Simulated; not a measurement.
# LaCsNb2O7, PBE: a self-consistent calculation at fixed positions

Program: an electronic-structure code (development build), plane waves with its own PAW datasets. The cell matches entry 2004917 of the Crystallography Open Database, at 1.023 times its volume per atom.

## Input

Lengths are in Å, energies in eV and positions fractional. Keys for the starting density, mixing and convergence are left out.

```yaml
crystal:
  lattice:
    - [3.937427, 0.0, 0.0]
    - [0.0, 3.937427, 0.0]
    - [0.0, 0.0, 11.244033]
  atoms:
    - { symbol: La, position: [0.0, 0.0, 0.0] }
    - { symbol: Cs, position: [0.0, 0.0, 0.5] }
    - { symbol: Nb, position: [0.5, 0.5, 0.20139] }
    - { symbol: Nb, position: [0.5, 0.5, 0.79861] }
    - { symbol: O, position: [0.0, 0.5, 0.1634] }
    - { symbol: O, position: [0.5, 0.0, 0.1634] }
    - { symbol: O, position: [0.0, 0.5, 0.8366] }
    - { symbol: O, position: [0.5, 0.0, 0.8366] }
    - { symbol: O, position: [0.5, 0.5, 0.3569] }
    - { symbol: O, position: [0.5, 0.5, 0.6431] }
    - { symbol: O, position: [0.5, 0.5, 0.0] }
kpoints:
  mp_grid: { grid: [5, 5, 2], shift: [0.5, 0.5, 0.5] }
magnetization:
  spin_polarized: false
scf:
  occupations: { method: fermi_dirac }
  lower_state_search: "off"
hamiltonian:
  pseudopotentials: { kind: paw }
  xc: pbe
basis:
  ecutwfc: 420
```

## Result

- Free energy: -25011.3361 eV per cell, -2273.7578 eV per atom (its zero depends on the PAW datasets)
- Energy extrapolated to zero smearing: -25011.3360 eV per cell
- Valence electrons: 88
- k-points at the start of the run: 6
- Spin: not polarised

Electrons near each atom are the smooth valence density's integral over a sphere (radii in Å: La 1.40, Cs 1.40, Nb 1.40, O 0.95). The spheres may overlap, only waves up to 11 Å⁻¹ are summed, and the values aren't ionic charges.

| Atom | Electrons |
|---|---|
| La 1 | 8.09 |
| Cs 2 | 6.69 |
| Nb 3 | 12.25 |
| Nb 4 | 12.25 |
| O 5 | 5.76 |
| O 6 | 5.76 |
| O 7 | 5.76 |
| O 8 | 5.76 |
| O 9 | 5.75 |
| O 10 | 5.75 |
| O 11 | 5.68 |

Long-wave Fourier components of the smooth valence density, as its integral over the cell times exp(-iG·r), in electrons:

| h k l | d, Å | Re | Im |
|---|---|---|---|
| 0 0 1 | 11.244 | 20.0 | 0.00 |
| 0 0 2 | 5.622 | -9.93 | 0.00 |
| 0 1 0 | 3.937 | -22.1 | 0.00 |
| 1 0 0 | 3.937 | -22.1 | 0.00 |
| 0 0 3 | 3.748 | -17.5 | 0.00 |
| 0 1 1 | 3.716 | -2.47 | 0.00 |
| 0 1 -1 | 3.716 | -2.47 | 0.00 |
| 1 0 1 | 3.716 | -2.47 | 0.00 |
| 1 0 -1 | 3.716 | -2.47 | 0.00 |
| 0 1 2 | 3.225 | 17.0 | 0.00 |
| 0 1 -2 | 3.225 | 17.0 | 0.00 |
| 1 0 2 | 3.225 | 17.0 | 0.00 |
| 1 0 -2 | 3.225 | 17.0 | 0.00 |
| 0 0 4 | 2.811 | -2.83 | 0.00 |

This state isn't known to be the ground state.
